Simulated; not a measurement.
# Ta6H2, Hartree-Fock: a self-consistent calculation at fixed positions

Program: an electronic-structure code (development build), plane waves with its own PAW datasets. The cell is a known structure type with other elements put in, at an estimated volume. It was generated, and needn't be a real material.

## Input

Lengths are in Å, energies in eV and positions fractional. Keys for the starting density, mixing and convergence are left out.

```yaml
crystal:
  lattice:
    - [4.872958, 0.0, 0.0]
    - [0.0, 4.872958, 0.0]
    - [0.0, 0.0, 4.872958]
  atoms:
    - { symbol: Ta, position: [0.25, 0.0, 0.5] }
    - { symbol: Ta, position: [0.5, 0.75, 0.0] }
    - { symbol: Ta, position: [0.75, 0.0, 0.5] }
    - { symbol: Ta, position: [0.5, 0.25, 0.0] }
    - { symbol: Ta, position: [0.0, 0.5, 0.75] }
    - { symbol: Ta, position: [0.0, 0.5, 0.25] }
    - { symbol: H, position: [0.0, 0.0, 0.0] }
    - { symbol: H, position: [0.5, 0.5, 0.5] }
kpoints:
  mp_grid: { grid: [2, 2, 2], shift: [0, 0, 0] }
magnetization:
  spin_polarized: false
scf:
  occupations: { method: gaussian, width: 0.1287 }
hamiltonian:
  pseudopotentials: { kind: paw }
  xc: hf
basis:
  ecutwfc: 420
```

## Result

The hybrid ran on the mesh above. Its free energy and density were then corrected to a 4×4×4 mesh, by adding the change that a PBE run showed between the two meshes.

- Free energy: -58845.8525 eV per cell, -7355.7316 eV per atom (its zero depends on the PAW datasets)
- Valence electrons: 80
- k-points at the start of the run: 4
- Spin: not polarised

Electrons near each atom are the smooth valence density's integral over a sphere (radii in Å: Ta 1.40, H 0.66). The spheres may overlap, only waves up to 11 Å⁻¹ are summed, and the values aren't ionic charges.

| Atom | Electrons |
|---|---|
| Ta 1 | 11.60 |
| Ta 2 | 11.60 |
| Ta 3 | 11.60 |
| Ta 4 | 11.60 |
| Ta 5 | 11.60 |
| Ta 6 | 11.60 |
| H 7 | 0.46 |
| H 8 | 0.46 |

Long-wave Fourier components of the smooth valence density, as its integral over the cell times exp(-iG·r), in electrons:

| h k l | d, Å | Re | Im |
|---|---|---|---|
| 0 1 1 | 3.446 | -14.0 | 0.00 |
| 0 1 -1 | 3.446 | -14.0 | 0.00 |
| 1 0 1 | 3.446 | -14.0 | 0.00 |
| 1 0 -1 | 3.446 | -14.0 | 0.00 |
| 1 1 0 | 3.446 | -14.0 | 0.00 |
| 1 -1 0 | 3.446 | -14.0 | 0.00 |
| 0 0 2 | 2.437 | 10.6 | 0.00 |
| 0 2 0 | 2.437 | 10.6 | 0.00 |
| 2 0 0 | 2.437 | 10.6 | 0.00 |
| 0 1 2 | 2.179 | 15.8 | 0.00 |
| 0 1 -2 | 2.179 | 15.8 | 0.00 |
| 0 2 1 | 2.179 | -15.8 | 0.00 |
| 0 2 -1 | 2.179 | -15.8 | 0.00 |
| 1 0 2 | 2.179 | -15.8 | 0.00 |

This state isn't known to be the ground state.
